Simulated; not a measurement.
# Nb2Au2O6, a composed functional: a self-consistent calculation at fixed positions

Program: an electronic-structure code (development build), plane waves with its own PAW datasets. The cell is a known structure type with other elements put in, at an estimated volume. It was generated, and needn't be a real material.

## Input

Lengths are in Å, energies in eV and positions fractional. Keys for the starting density, mixing and convergence are left out.

```yaml
crystal:
  lattice:
    - [5.3934514, 0.0, 0.0]
    - [-2.6967257, 4.67086798, 0.0]
    - [0.0, -3.1139083, 4.99806921]
  atoms:
    - { symbol: Nb, position: [0.3602, 0.7204, 0.0806] }
    - { symbol: Nb, position: [0.6398, 0.2796, 0.9194] }
    - { symbol: Au, position: [0.1478, 0.2956, 0.4434] }
    - { symbol: Au, position: [0.8522, 0.7044, 0.5566] }
    - { symbol: O, position: [0.5626, 0.5144, 0.7278] }
    - { symbol: O, position: [0.2134, 0.776, 0.7278] }
    - { symbol: O, position: [0.9518, 0.1652, 0.7278] }
    - { symbol: O, position: [0.4374, 0.4856, 0.2722] }
    - { symbol: O, position: [0.7866, 0.224, 0.2722] }
    - { symbol: O, position: [0.0482, 0.8348, 0.2722] }
kpoints:
  mp_grid: { grid: [4, 5, 4], shift: [0.0, 0.5, 0.5] }
magnetization:
  spin_polarized: false
scf:
  occupations: { method: cold, width: 0.128 }
  lower_state_search: "off"
hamiltonian:
  pseudopotentials: { kind: paw }
  xc: { exchange: rpw86, correlation: pbe }
basis:
  ecutwfc: 420
```

## Result

- Free energy: -39072.3431 eV per cell, -3907.2343 eV per atom (its zero depends on the PAW datasets)
- Energy extrapolated to zero smearing: -39072.3458 eV per cell
- Valence electrons: 100
- k-points at the start of the run: 40
- Spin: not polarised

Electrons near each atom are the smooth valence density's integral over a sphere (radii in Å: Nb 1.40, Au 1.40, O 0.95). The spheres may overlap, only waves up to 11 Å⁻¹ are summed, and the values aren't ionic charges.

| Atom | Electrons |
|---|---|
| Nb 1 | 11.07 |
| Nb 2 | 11.07 |
| Au 3 | 18.42 |
| Au 4 | 18.42 |
| O 5 | 5.69 |
| O 6 | 5.69 |
| O 7 | 5.69 |
| O 8 | 5.69 |
| O 9 | 5.69 |
| O 10 | 5.69 |

Long-wave Fourier components of the smooth valence density, as its integral over the cell times exp(-iG·r), in electrons:

| h k l | d, Å | Re | Im |
|---|---|---|---|
| 0 0 1 | 4.998 | -16.5 | 0.00 |
| 0 1 -1 | 4.460 | 8.81 | 0.00 |
| 1 0 0 | 4.460 | 8.81 | 0.00 |
| 1 -1 0 | 4.460 | 8.81 | 0.00 |
| 0 1 0 | 3.964 | -14.4 | 0.00 |
| 1 0 -1 | 3.964 | -14.4 | 0.00 |
| 1 -1 1 | 3.964 | -14.4 | 0.00 |
| 0 1 -2 | 2.924 | -29.0 | 0.00 |
| 1 0 1 | 2.924 | -29.0 | 0.00 |
| 1 -1 -1 | 2.924 | -29.0 | 0.00 |
| 1 1 -1 | 2.697 | 21.1 | 0.00 |
| 1 -2 1 | 2.697 | 21.1 | 0.00 |
| 2 -1 0 | 2.697 | 21.1 | 0.00 |
| 0 1 1 | 2.523 | 0.81 | 0.00 |

This state isn't known to be the ground state.
